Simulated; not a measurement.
# Ta4H8, revPBE: a self-consistent calculation at fixed positions

Program: an electronic-structure code (development build), plane waves with its own PAW datasets. The cell is a slab in vacuum. It was generated, and needn't be a real material.

## Input

Lengths are in Å, energies in eV and positions fractional. Keys for the starting density, mixing and convergence are left out.

```yaml
crystal:
  lattice:
    - [5.428076, 0.0, 0.0]
    - [-0.126506, 3.145839, 0.0]
    - [0.0, 0.0, 14.560164]
  atoms:
    - { symbol: Ta, position: [0.243462, 0.249464, 0.296731] }
    - { symbol: Ta, position: [0.224565, 0.789432, 0.093135] }
    - { symbol: Ta, position: [0.730782, 0.28247, 0.196854] }
    - { symbol: Ta, position: [0.711412, 0.808241, 0.386348] }
    - { symbol: H, position: [0.017106, 0.253343, 0.011889] }
    - { symbol: H, position: [0.456178, 0.764284, 0.220166] }
    - { symbol: H, position: [0.508158, 0.264656, 0.075763] }
    - { symbol: H, position: [0.944716, 0.748016, 0.271244] }
    - { symbol: H, position: [0.11943, 0.198114, 0.172034] }
    - { symbol: H, position: [0.333072, 0.768644, 0.37822] }
    - { symbol: H, position: [0.588778, 0.276565, 0.318922] }
    - { symbol: H, position: [0.843111, 0.740406, 0.117614] }
kpoints:
  mp_grid: { grid: [4, 6, 1], shift: [0.0, 0.5, 0.0] }
magnetization:
  spin_polarized: false
scf:
  occupations: { method: fermi_dirac }
  lower_state_search: "off"
hamiltonian:
  pseudopotentials: { kind: paw }
  xc: revpbe
basis:
  ecutwfc: 420
```

## Result

- Free energy: -39887.3264 eV per cell, -3323.9439 eV per atom (its zero depends on the PAW datasets)
- Energy extrapolated to zero smearing: -39887.2358 eV per cell
- Valence electrons: 60
- k-points at the start of the run: 12
- Spin: not polarised

Electrons near each atom are the smooth valence density's integral over a sphere (radii in Å: Ta 1.40, H 0.66). The spheres may overlap, only waves up to 11 Å⁻¹ are summed, and the values aren't ionic charges.

| Atom | Electrons |
|---|---|
| Ta 1 | 11.12 |
| Ta 2 | 10.92 |
| Ta 3 | 11.13 |
| Ta 4 | 10.95 |
| H 5 | 0.57 |
| H 6 | 0.63 |
| H 7 | 0.63 |
| H 8 | 0.64 |
| H 9 | 0.75 |
| H 10 | 0.68 |
| H 11 | 0.78 |
| H 12 | 0.68 |

Long-wave Fourier components of the smooth valence density, as its integral over the cell times exp(-iG·r), in electrons:

| h k l | d, Å | Re | Im |
|---|---|---|---|
| 0 0 1 | 14.560 | 3.42 | -44.6 |
| 0 0 2 | 7.280 | -13.7 | -0.94 |
| 1 0 0 | 5.424 | -1.68 | -0.39 |
| 1 0 1 | 5.082 | 4.39 | -6.87 |
| 1 0 -1 | 5.082 | 3.04 | -10.6 |
| 0 0 3 | 4.853 | 3.69 | -6.69 |
| 1 0 2 | 4.349 | -4.60 | -5.31 |
| 1 0 -2 | 4.349 | 7.28 | 1.56 |
| 0 0 4 | 3.640 | -8.59 | -4.03 |
| 1 0 3 | 3.617 | -1.10 | -6.10 |
| 1 0 -3 | 3.617 | -0.06 | -7.10 |
| 0 1 0 | 3.146 | 2.83 | -0.97 |
| 0 1 1 | 3.075 | -5.11 | -2.05 |
| 0 1 -1 | 3.075 | 3.52 | 0.69 |

This state isn't known to be the ground state.
